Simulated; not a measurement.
# Lu2S3Rb2, PBEsol: a self-consistent calculation at fixed positions

Program: an electronic-structure code (development build), plane waves with its own PAW datasets. The cell is a crystal's, with a point defect. It was generated, and needn't be a real material.

## Input

Lengths are in Å, energies in eV and positions fractional. Keys for the starting density, mixing and convergence are left out.

```yaml
crystal:
  lattice:
    - [5.874593, 3.392125, -0.044997]
    - [-2.019024, 3.497479, -0.045403]
    - [0.0308, -2.413872, 7.508623]
  atoms:
    - { symbol: Lu, position: [0.245046, 0.736797, 0.490688] }
    - { symbol: Lu, position: [0.759701, 0.281051, 0.511365] }
    - { symbol: S, position: [0.622746, 0.864159, 0.674968] }
    - { symbol: S, position: [0.398452, 0.179425, 0.323012] }
    - { symbol: S, position: [0.861714, 0.615405, 0.299402] }
    - { symbol: Rb, position: [0.004496, 0.026103, 0.988043] }
    - { symbol: Rb, position: [0.491712, 0.482727, 0.985678] }
kpoints:
  mp_grid: { grid: [3, 5, 3], shift: [0.0, 0.5, 0.5] }
magnetization:
  spin_polarized: true
scf:
  occupations: { method: cold, width: 0.0147 }
hamiltonian:
  pseudopotentials: { kind: paw }
  xc: pbesol
basis:
  ecutwfc: 420
```

## Result

- Free energy: -38321.3364 eV per cell, -5474.4766 eV per atom (its zero depends on the PAW datasets)
- Energy extrapolated to zero smearing: -38321.3364 eV per cell
- Valence electrons: 86
- k-points at the start of the run: 23
- Spin: collinear, with every site's spin moment under 0.01 μB

Electrons near each atom are the smooth valence density's integral over a sphere (radii in Å: Lu 1.40, S 1.32, Rb 1.40). The spheres may overlap, only waves up to 11 Å⁻¹ are summed, and the values aren't ionic charges.

| Atom | Electrons |
|---|---|
| Lu 1 | 22.77 |
| Lu 2 | 22.89 |
| S 3 | 5.43 |
| S 4 | 5.40 |
| S 5 | 5.36 |
| Rb 6 | 7.49 |
| Rb 7 | 7.49 |

Long-wave Fourier components of the smooth valence density, as its integral over the cell times exp(-iG·r), in electrons:

| h k l | d, Å | Re | Im |
|---|---|---|---|
| 0 0 1 | 7.476 | -37.4 | -3.50 |
| 1 0 0 | 6.694 | -2.35 | 3.83 |
| 1 0 -1 | 5.446 | 4.99 | 0.68 |
| 1 0 1 | 4.628 | -4.22 | -3.95 |
| 0 1 -1 | 3.921 | 5.00 | -5.50 |
| 0 1 0 | 3.876 | -4.22 | 0.62 |
| 0 0 2 | 3.738 | 40.8 | 3.20 |
| 1 0 -2 | 3.516 | -3.91 | -3.39 |
| 1 1 -1 | 3.442 | -24.2 | -1.69 |
| 1 -1 0 | 3.422 | -25.9 | -4.21 |
| 2 0 0 | 3.347 | -26.1 | 4.14 |
| 1 -1 1 | 3.327 | 36.5 | 2.81 |
| 1 1 0 | 3.290 | 35.5 | -1.92 |
| 2 0 -1 | 3.258 | 36.4 | -1.91 |

This state isn't known to be the ground state.
